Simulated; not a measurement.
# Bi4Cr4O12, PBE +U: a self-consistent calculation at fixed positions

Program: an electronic-structure code (development build), plane waves with its own PAW datasets. The cell is a known structure type with other elements put in, at an estimated volume. It was generated, and needn't be a real material.

## Input

Lengths are in Å, energies in eV and positions fractional. Keys for the starting density, mixing and convergence are left out.

```yaml
crystal:
  lattice:
    - [2.82449638, 1.63072231, 4.6731162]
    - [-2.82449638, 4.89216693, 0.0]
    - [2.82449638, 8.15361156, -4.6731162]
  atoms:
    - { symbol: Bi, position: [0.0, 0.0, 0.0] }
    - { symbol: Bi, position: [0.5, 0.0, 0.5] }
    - { symbol: Bi, position: [0.0, 0.5, 0.5] }
    - { symbol: Bi, position: [0.5, 0.5, 0.0] }
    - { symbol: Cr, position: [0.4424, 0.2212, 0.7788] }
    - { symbol: Cr, position: [0.9424, 0.2212, 0.2788] }
    - { symbol: Cr, position: [0.4424, 0.7212, 0.2788] }
    - { symbol: Cr, position: [0.9424, 0.7212, 0.7788] }
    - { symbol: O, position: [0.1301, 0.5233, 0.2672] }
    - { symbol: O, position: [0.6301, 0.5233, 0.7672] }
    - { symbol: O, position: [0.4026, 0.3973, 0.5397] }
    - { symbol: O, position: [0.9026, 0.3973, 0.0397] }
    - { symbol: O, position: [0.1931, 0.9423, 0.3302] }
    - { symbol: O, position: [0.6931, 0.9423, 0.8302] }
    - { symbol: O, position: [0.4026, 0.0233, 0.0397] }
    - { symbol: O, position: [0.9026, 0.0233, 0.5397] }
    - { symbol: O, position: [0.1931, 0.8973, 0.8302] }
    - { symbol: O, position: [0.6931, 0.8973, 0.3302] }
    - { symbol: O, position: [0.1301, 0.4423, 0.7672] }
    - { symbol: O, position: [0.6301, 0.4423, 0.2672] }
kpoints:
  mp_grid: { grid: [3, 4, 3], shift: [0.0, 0.5, 0.5] }
magnetization:
  spin_polarized: true
scf:
  occupations: { method: fermi_dirac, width: 0.1365 }
hamiltonian:
  pseudopotentials: { kind: paw }
  xc: pbe
  hubbard:
    projectors: all-electron-ortho-atomic
    sites: [{ species: Cr, l: d, u_eff: 4.75 }]
basis:
  ecutwfc: 420
```

## Result

- Free energy: -69896.8369 eV per cell, -3494.8418 eV per atom (its zero depends on the PAW datasets)
- Energy extrapolated to zero smearing: -69896.8360 eV per cell
- Valence electrons: 188
- k-points at the start of the run: 18
- Spin: collinear
- Total spin moment of the cell: about 12.0 μB

Electrons near each atom are the smooth valence density's integral over a sphere (radii in Å: Bi 1.40, Cr 1.40, O 0.95). The spheres may overlap, only waves up to 11 Å⁻¹ are summed, and the values aren't ionic charges. The spin moments are the program's own, from other spheres that don't overlap.

| Atom | Electrons | Spin moment, μB |
|---|---|---|
| Bi 1 | 12.59 | 0.01 |
| Bi 2 | 12.59 | 0.01 |
| Bi 3 | 12.59 | 0.01 |
| Bi 4 | 12.59 | 0.01 |
| Cr 5 | 13.69 | 2.48 |
| Cr 6 | 13.69 | 2.48 |
| Cr 7 | 13.69 | 2.48 |
| Cr 8 | 13.69 | 2.48 |
| O 9 | 5.67 | -0.04 |
| O 10 | 5.67 | -0.04 |
| O 11 | 5.67 | -0.04 |
| O 12 | 5.67 | -0.04 |
| O 13 | 5.67 | -0.04 |
| O 14 | 5.67 | -0.04 |
| O 15 | 5.67 | -0.04 |
| O 16 | 5.67 | -0.04 |
| O 17 | 5.67 | -0.04 |
| O 18 | 5.67 | -0.04 |
| O 19 | 5.67 | -0.04 |
| O 20 | 5.67 | -0.04 |

Long-wave Fourier components of the smooth valence density, as its integral over the cell times exp(-iG·r), in electrons:

| h k l | d, Å | Re | Im |
|---|---|---|---|
| 0 0 2 | 4.012 | -13.3 | 27.2 |
| 1 -1 -1 | 4.012 | -13.3 | -27.2 |
| 1 1 1 | 4.012 | -13.3 | -27.2 |
| 2 0 0 | 2.849 | 48.1 | 11.4 |
| 1 1 -1 | 2.849 | 48.1 | 11.4 |
| 1 -1 -3 | 2.849 | 48.1 | 11.4 |
| 1 1 3 | 2.825 | 45.2 | 0.00 |
| 1 -1 1 | 2.825 | 45.2 | 0.00 |
| 0 2 2 | 2.825 | 45.2 | 0.00 |
| 0 1 4 | 2.417 | -17.1 | -14.5 |
| 0 1 -2 | 2.417 | 17.1 | -14.5 |
| 2 -1 0 | 2.417 | -17.1 | 14.5 |
| 2 1 2 | 2.417 | 17.1 | -14.5 |
| 1 2 1 | 2.417 | -17.1 | 14.5 |

This state isn't known to be the ground state.
